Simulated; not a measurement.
# Au3In3Nd3, PBE: a self-consistent calculation at fixed positions

Program: an electronic-structure code (development build), plane waves with its own PAW datasets. The cell matches entry 1510191 of the Crystallography Open Database, at 1.023 times its volume per atom.

## Input

Lengths are in Å, energies in eV and positions fractional. Keys for the starting density, mixing and convergence are left out.

```yaml
crystal:
  lattice:
    - [3.888991, 6.73593, 0.0]
    - [-3.888991, 6.73593, 0.0]
    - [0.0, 0.0, 4.155512]
  atoms:
    - { symbol: Au, position: [0.0, 0.0, 0.5] }
    - { symbol: Au, position: [0.3333, 0.3334, 0.0] }
    - { symbol: Au, position: [0.6667, 0.6666, 0.0] }
    - { symbol: In, position: [0.245, 0.755, 0.0] }
    - { symbol: In, position: [0.755, 0.0, 0.0] }
    - { symbol: In, position: [0.0, 0.245, 0.0] }
    - { symbol: Nd, position: [0.585, 0.415, 0.5] }
    - { symbol: Nd, position: [0.415, 0.0, 0.5] }
    - { symbol: Nd, position: [0.0, 0.585, 0.5] }
kpoints:
  mp_grid: { grid: [3, 3, 4], shift: [0.0, 0.0, 0.0] }
magnetization:
  spin_polarized: false
scf:
  occupations: { method: fermi_dirac }
  lower_state_search: "off"
hamiltonian:
  pseudopotentials: { kind: paw }
  xc: pbe
basis:
  ecutwfc: 420
```

## Result

- Free energy: -78236.0108 eV per cell, -8692.8901 eV per atom (its zero depends on the PAW datasets)
- Energy extrapolated to zero smearing: -78235.0450 eV per cell
- Valence electrons: 138
- k-points at the start of the run: 12
- Spin: not polarised

Electrons near each atom are the smooth valence density's integral over a sphere (radii in Å: Au 1.40, In 1.40, Nd 1.40). The spheres may overlap, only waves up to 11 Å⁻¹ are summed, and the values aren't ionic charges.

| Atom | Electrons |
|---|---|
| Au 1 | 17.97 |
| Au 2 | 17.90 |
| Au 3 | 17.90 |
| In 4 | 11.53 |
| In 5 | 11.53 |
| In 6 | 11.53 |
| Nd 7 | 11.51 |
| Nd 8 | 11.51 |
| Nd 9 | 11.51 |

Long-wave Fourier components of the smooth valence density, as its integral over the cell times exp(-iG·r), in electrons:

| h k l | d, Å | Re | Im |
|---|---|---|---|
| 0 1 0 | 6.736 | 3.70 | 0.00 |
| 1 1 0 | 6.736 | 3.72 | 0.00 |
| 1 0 0 | 6.736 | 3.72 | 0.00 |
| 0 0 1 | 4.155 | 16.1 | 0.00 |
| 1 2 0 | 3.889 | 23.1 | 1.54 |
| 1 -1 0 | 3.889 | 23.1 | 1.54 |
| 2 1 0 | 3.889 | 23.1 | -1.54 |
| 0 1 1 | 3.537 | -11.9 | 0.00 |
| 0 1 -1 | 3.537 | -11.9 | 0.00 |
| 1 0 1 | 3.537 | -11.8 | 0.00 |
| 1 0 -1 | 3.537 | -11.8 | 0.00 |
| 1 1 1 | 3.537 | -11.8 | 0.00 |
| 1 1 -1 | 3.537 | -11.8 | 0.00 |
| 0 2 0 | 3.368 | 6.33 | 0.00 |

This state isn't known to be the ground state.
